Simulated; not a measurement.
# Br4Se4, PBE with spin-orbit coupling: a self-consistent calculation at fixed positions

Program: an electronic-structure code (development build), plane waves with its own PAW datasets. The cell is a known structure type with other elements put in, at an estimated volume, with no exact symmetry. It was generated, and needn't be a real material.

## Input

Lengths are in Å, energies in eV and positions fractional. Keys for the starting density, mixing and convergence are left out.

```yaml
crystal:
  lattice:
    - [-14.24125972, -0.02990637, -0.16507212]
    - [0.0245662, -3.51728711, 2.73405114]
    - [0.03961512, 3.48617006, 2.69377851]
  atoms:
    - { symbol: Br, position: [0.848029, 0.944344, 0.047043] }
    - { symbol: Br, position: [0.169171, 0.057347, 0.93403] }
    - { symbol: Br, position: [0.668578, 0.400253, 0.59666] }
    - { symbol: Br, position: [0.338354, 0.578109, 0.474795] }
    - { symbol: Se, position: [0.959341, 0.200609, 0.41248] }
    - { symbol: Se, position: [0.046591, 0.404455, 0.183923] }
    - { symbol: Se, position: [0.543431, 0.674652, 0.923102] }
    - { symbol: Se, position: [0.451541, 0.875668, 0.662532] }
kpoints:
  mp_grid: { grid: [2, 4, 4], shift: [0.5, 0.5, 0.5] }
magnetization:
  noncollinear: true
  spin_orbit: true
scf:
  occupations: { method: fermi_dirac }
hamiltonian:
  pseudopotentials: { kind: paw_fr }
  xc: pbe
basis:
  ecutwfc: 420
```

## Result

- Free energy: -33009.7312 eV per cell, -4126.2164 eV per atom (its zero depends on the PAW datasets)
- Energy extrapolated to zero smearing: -33009.7311 eV per cell
- Valence electrons: 92
- k-points at the start of the run: 16
- Spin: spinor wavefunctions, with every site's spin moment under 0.01 μB

Electrons near each atom are the smooth valence density's integral over a sphere (radii in Å: Br 1.40, Se 1.40). The spheres may overlap, only waves up to 11 Å⁻¹ are summed, and the values aren't ionic charges.

| Atom | Electrons |
|---|---|
| Br 1 | 6.07 |
| Br 2 | 6.03 |
| Br 3 | 6.00 |
| Br 4 | 6.29 |
| Se 5 | 15.49 |
| Se 6 | 15.43 |
| Se 7 | 15.20 |
| Se 8 | 15.53 |

Long-wave Fourier components of the smooth valence density, as its integral over the cell times exp(-iG·r), in electrons:

| h k l | d, Å | Re | Im |
|---|---|---|---|
| 1 0 0 | 14.238 | 0.43 | -1.24 |
| 2 0 0 | 7.119 | 38.7 | 0.52 |
| 3 0 0 | 4.746 | 0.99 | -0.91 |
| 0 1 0 | 4.314 | -2.57 | 0.40 |
| 0 0 1 | 4.266 | -0.70 | 0.84 |
| 1 -1 0 | 4.147 | -3.28 | 37.3 |
| 1 1 0 | 4.110 | 0.69 | -37.9 |
| 1 0 -1 | 4.110 | -1.63 | 35.4 |
| 1 0 1 | 4.063 | -2.03 | -32.8 |
| 2 -1 0 | 3.716 | 0.66 | 13.8 |
| 2 0 -1 | 3.694 | 0.48 | -14.2 |
| 2 1 0 | 3.663 | -6.05 | 15.9 |
| 2 0 1 | 3.625 | -1.98 | -19.5 |
| 4 0 0 | 3.560 | 12.0 | 1.22 |

This state isn't known to be the ground state.
